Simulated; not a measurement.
# Si2Os6HoPr2Ge4, PBE: a self-consistent calculation at fixed positions

Program: an electronic-structure code (development build), plane waves with its own PAW datasets. The cell is a stack of two films. It was generated, and needn't be a real material.

## Input

Lengths are in Å, energies in eV and positions fractional. Keys for the starting density, mixing and convergence are left out.

```yaml
crystal:
  lattice:
    - [4.159875, -0.040797, 0.05776]
    - [2.132218, -5.136554, 0.123084]
    - [0.175508, -0.223366, 12.032624]
  atoms:
    - { symbol: Si, position: [0.812626, 0.803515, 0.25336] }
    - { symbol: Si, position: [0.144041, 0.099157, 0.025062] }
    - { symbol: Os, position: [0.16643, 0.991916, 0.21228] }
    - { symbol: Os, position: [0.704676, 0.882604, 0.069685] }
    - { symbol: Ho, position: [0.381979, 0.490298, 0.147661] }
    - { symbol: Pr, position: [0.298315, 0.030283, 0.492438] }
    - { symbol: Pr, position: [0.232564, 0.308834, 0.802372] }
    - { symbol: Ge, position: [0.673485, 0.420681, 0.598534] }
    - { symbol: Ge, position: [0.500999, 0.732713, 0.93221] }
    - { symbol: Ge, position: [0.088116, 0.614773, 0.366059] }
    - { symbol: Ge, position: [0.913102, 0.991172, 0.681784] }
    - { symbol: Os, position: [0.029489, 0.680452, 0.565424] }
    - { symbol: Os, position: [0.905662, 0.932692, 0.874419] }
    - { symbol: Os, position: [0.630737, 0.447626, 0.423201] }
    - { symbol: Os, position: [0.491954, 0.79671, 0.721321] }
kpoints:
  mp_grid: { grid: [5, 4, 2], shift: [0.0, 0.0, 0.5] }
magnetization:
  spin_polarized: false
scf:
  occupations: { method: fermi_dirac }
  lower_state_search: "off"
hamiltonian:
  pseudopotentials: { kind: paw }
  xc: pbe
basis:
  ecutwfc: 420
```

## Result

- Free energy: -111936.3895 eV per cell, -7462.4260 eV per atom (its zero depends on the PAW datasets)
- Energy extrapolated to zero smearing: -111935.7149 eV per cell
- Valence electrons: 207
- k-points at the start of the run: 20
- Spin: not polarised

Electrons near each atom are the smooth valence density's integral over a sphere (radii in Å: Si 1.40, Os 1.40, Ho 1.40, Pr 1.40, Ge 1.40). The spheres may overlap, only waves up to 11 Å⁻¹ are summed, and the values aren't ionic charges.

| Atom | Electrons |
|---|---|
| Si 1 | 5.21 |
| Si 2 | 4.27 |
| Os 3 | 15.24 |
| Os 4 | 15.54 |
| Ho 5 | 19.11 |
| Pr 6 | 10.64 |
| Pr 7 | 10.57 |
| Ge 8 | 14.10 |
| Ge 9 | 13.92 |
| Ge 10 | 14.33 |
| Ge 11 | 14.44 |
| Os 12 | 15.42 |
| Os 13 | 15.33 |
| Os 14 | 15.39 |
| Os 15 | 15.28 |

Long-wave Fourier components of the smooth valence density, as its integral over the cell times exp(-iG·r), in electrons:

| h k l | d, Å | Re | Im |
|---|---|---|---|
| 0 0 1 | 12.023 | -8.04 | 9.79 |
| 0 0 2 | 6.011 | 0.31 | -17.4 |
| 0 1 0 | 5.113 | 2.92 | 39.1 |
| 0 1 1 | 4.768 | 19.5 | 28.2 |
| 0 1 -1 | 4.644 | 29.3 | -9.69 |
| 0 0 3 | 4.008 | -13.6 | -3.00 |
| 0 1 2 | 3.967 | -13.3 | 2.55 |
| 1 1 0 | 3.878 | 21.8 | 6.31 |
| 0 1 -2 | 3.826 | -11.5 | 7.22 |
| 1 0 0 | 3.826 | -4.45 | -2.38 |
| 1 1 1 | 3.734 | -0.34 | 0.32 |
| 1 0 1 | 3.659 | -34.7 | -0.25 |
| 1 1 -1 | 3.648 | -17.3 | 7.26 |
| 1 0 -1 | 3.633 | 3.90 | -5.54 |

This state isn't known to be the ground state.
